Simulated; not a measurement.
# Fe2Ti2O6, a composed functional: a self-consistent calculation at fixed positions

Program: an electronic-structure code (development build), plane waves with its own PAW datasets. The cell matches entry 9000910 of the Crystallography Open Database, at 1.025 times its volume per atom.

## Input

Lengths are in Å, energies in eV and positions fractional. Keys for the starting density, mixing and convergence are left out.

```yaml
crystal:
  lattice:
    - [2.59176911, 1.49636202, 4.78071806]
    - [-2.59176911, 1.49636202, 4.78071806]
    - [0.0, -2.99271396, 4.78071806]
  atoms:
    - { symbol: Fe, position: [0.35732, 0.35732, 0.35732] }
    - { symbol: Fe, position: [0.64268, 0.64268, 0.64268] }
    - { symbol: Ti, position: [0.14748, 0.14748, 0.14748] }
    - { symbol: Ti, position: [0.85252, 0.85252, 0.85252] }
    - { symbol: O, position: [0.56342, 0.95099, 0.21984] }
    - { symbol: O, position: [0.21984, 0.56342, 0.95099] }
    - { symbol: O, position: [0.95099, 0.21984, 0.56342] }
    - { symbol: O, position: [0.43658, 0.04901, 0.78016] }
    - { symbol: O, position: [0.78016, 0.43658, 0.04901] }
    - { symbol: O, position: [0.04901, 0.78016, 0.43658] }
kpoints:
  mp_grid: { grid: [4, 4, 4], shift: [0.5, 0.5, 0.5] }
magnetization:
  spin_polarized: false
scf:
  occupations: { method: fermi_dirac }
  lower_state_search: "off"
hamiltonian:
  pseudopotentials: { kind: paw }
  xc: { exchange: { rpbe: 0.69, pbe: 0.31 }, correlation: pbe }
basis:
  ecutwfc: 420
```

## Result

- Free energy: -17388.4990 eV per cell, -1738.8499 eV per atom (its zero depends on the PAW datasets)
- Energy extrapolated to zero smearing: -17388.3222 eV per cell
- Valence electrons: 92
- k-points at the start of the run: 12
- Spin: not polarised

Electrons near each atom are the smooth valence density's integral over a sphere (radii in Å: Fe 1.40, Ti 1.40, O 0.95). The spheres may overlap, only waves up to 11 Å⁻¹ are summed, and the values aren't ionic charges.

| Atom | Electrons |
|---|---|
| Fe 1 | 15.35 |
| Fe 2 | 15.35 |
| Ti 3 | 11.77 |
| Ti 4 | 11.77 |
| O 5 | 5.68 |
| O 6 | 5.68 |
| O 7 | 5.68 |
| O 8 | 5.68 |
| O 9 | 5.68 |
| O 10 | 5.68 |

Long-wave Fourier components of the smooth valence density, as its integral over the cell times exp(-iG·r), in electrons:

| h k l | d, Å | Re | Im |
|---|---|---|---|
| 1 1 1 | 4.781 | 3.82 | 0.00 |
| 0 0 1 | 4.284 | -3.48 | 0.00 |
| 0 1 0 | 4.284 | -3.48 | 0.00 |
| 1 0 0 | 4.284 | -3.48 | 0.00 |
| 0 1 1 | 3.805 | -13.4 | 0.00 |
| 1 1 0 | 3.805 | -13.4 | 0.00 |
| 1 0 1 | 3.805 | -13.4 | 0.00 |
| 1 1 2 | 2.802 | -28.9 | 0.00 |
| 1 2 1 | 2.802 | -28.9 | 0.00 |
| 2 1 1 | 2.802 | -28.9 | 0.00 |
| 0 1 -1 | 2.592 | 22.0 | 0.00 |
| 1 0 -1 | 2.592 | 22.0 | 0.00 |
| 1 -1 0 | 2.592 | 22.0 | 0.00 |
| 1 2 2 | 2.417 | 2.38 | 0.00 |

This state isn't known to be the ground state.
